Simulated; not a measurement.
# Cd2C4N4, revPBE: a self-consistent calculation at fixed positions

Program: an electronic-structure code (development build), plane waves with its own PAW datasets. The cell is strained, with displaced atoms. It was generated, and needn't be a real material.

## Input

Lengths are in Å, energies in eV and positions fractional. Keys for the starting density, mixing and convergence are left out.

```yaml
crystal:
  lattice:
    - [6.402551, 0.318146, 0.007128]
    - [0.318146, 6.461792, -0.046097]
    - [0.007128, -0.046097, 6.525544]
  atoms:
    - { symbol: Cd, position: [0.499683, 0.495872, 0.498511] }
    - { symbol: C, position: [0.192205, 0.18881, 0.193654] }
    - { symbol: C, position: [0.191703, 0.809445, 0.809388] }
    - { symbol: C, position: [0.803838, 0.806509, 0.188151] }
    - { symbol: C, position: [0.806553, 0.19397, 0.810615] }
    - { symbol: Cd, position: [0.998939, 0.004876, 0.999558] }
    - { symbol: "N", position: [0.302536, 0.295282, 0.300688] }
    - { symbol: "N", position: [0.296025, 0.697438, 0.70195] }
    - { symbol: "N", position: [0.703494, 0.702274, 0.299727] }
    - { symbol: "N", position: [0.702421, 0.301688, 0.706613] }
kpoints:
  mp_grid: { grid: [3, 3, 3], shift: [0.0, 0.0, 0.5] }
magnetization:
  spin_polarized: false
scf:
  occupations: { method: fermi_dirac }
  lower_state_search: "off"
hamiltonian:
  pseudopotentials: { kind: paw }
  xc: revpbe
basis:
  ecutwfc: 420
```

## Result

- Free energy: -19065.2724 eV per cell, -1906.5272 eV per atom (its zero depends on the PAW datasets)
- Energy extrapolated to zero smearing: -19065.2724 eV per cell
- Valence electrons: 76
- k-points at the start of the run: 14
- Spin: not polarised

Electrons near each atom are the smooth valence density's integral over a sphere (radii in Å: Cd 1.40, C 1.06, N 1.02). The spheres may overlap, only waves up to 11 Å⁻¹ are summed, and the values aren't ionic charges.

| Atom | Electrons |
|---|---|
| Cd 1 | 18.63 |
| C 2 | 4.24 |
| C 3 | 4.61 |
| C 4 | 4.30 |
| C 5 | 4.68 |
| Cd 6 | 19.10 |
| N 7 | 5.11 |
| N 8 | 5.33 |
| N 9 | 5.15 |
| N 10 | 5.37 |

Long-wave Fourier components of the smooth valence density, as the integral over the cell of the density times exp(-iG·r), in electrons:

| h k l | d, Å | Re | Im |
|---|---|---|---|
| 0 0 1 | 6.525 | -0.21 | -0.07 |
| 0 1 0 | 6.438 | -0.47 | -1.01 |
| 1 0 0 | 6.379 | -0.48 | 0.18 |
| 1 1 0 | 4.773 | 36.4 | 0.05 |
| 0 1 -1 | 4.616 | 36.1 | 0.05 |
| 1 0 1 | 4.569 | 35.9 | 0.77 |
| 1 0 -1 | 4.554 | 35.9 | 0.04 |
| 0 1 1 | 4.550 | 36.0 | -0.22 |
| 1 -1 0 | 4.323 | 35.3 | -0.10 |
| 1 1 -1 | 3.868 | 0.56 | -23.8 |
| 1 1 1 | 3.837 | 0.39 | 22.0 |
| 1 -1 1 | 3.624 | -0.15 | -21.2 |
| 1 -1 -1 | 3.584 | 0.08 | 22.8 |
| 0 0 2 | 3.263 | 9.50 | 0.73 |

This state isn't known to be the ground state.
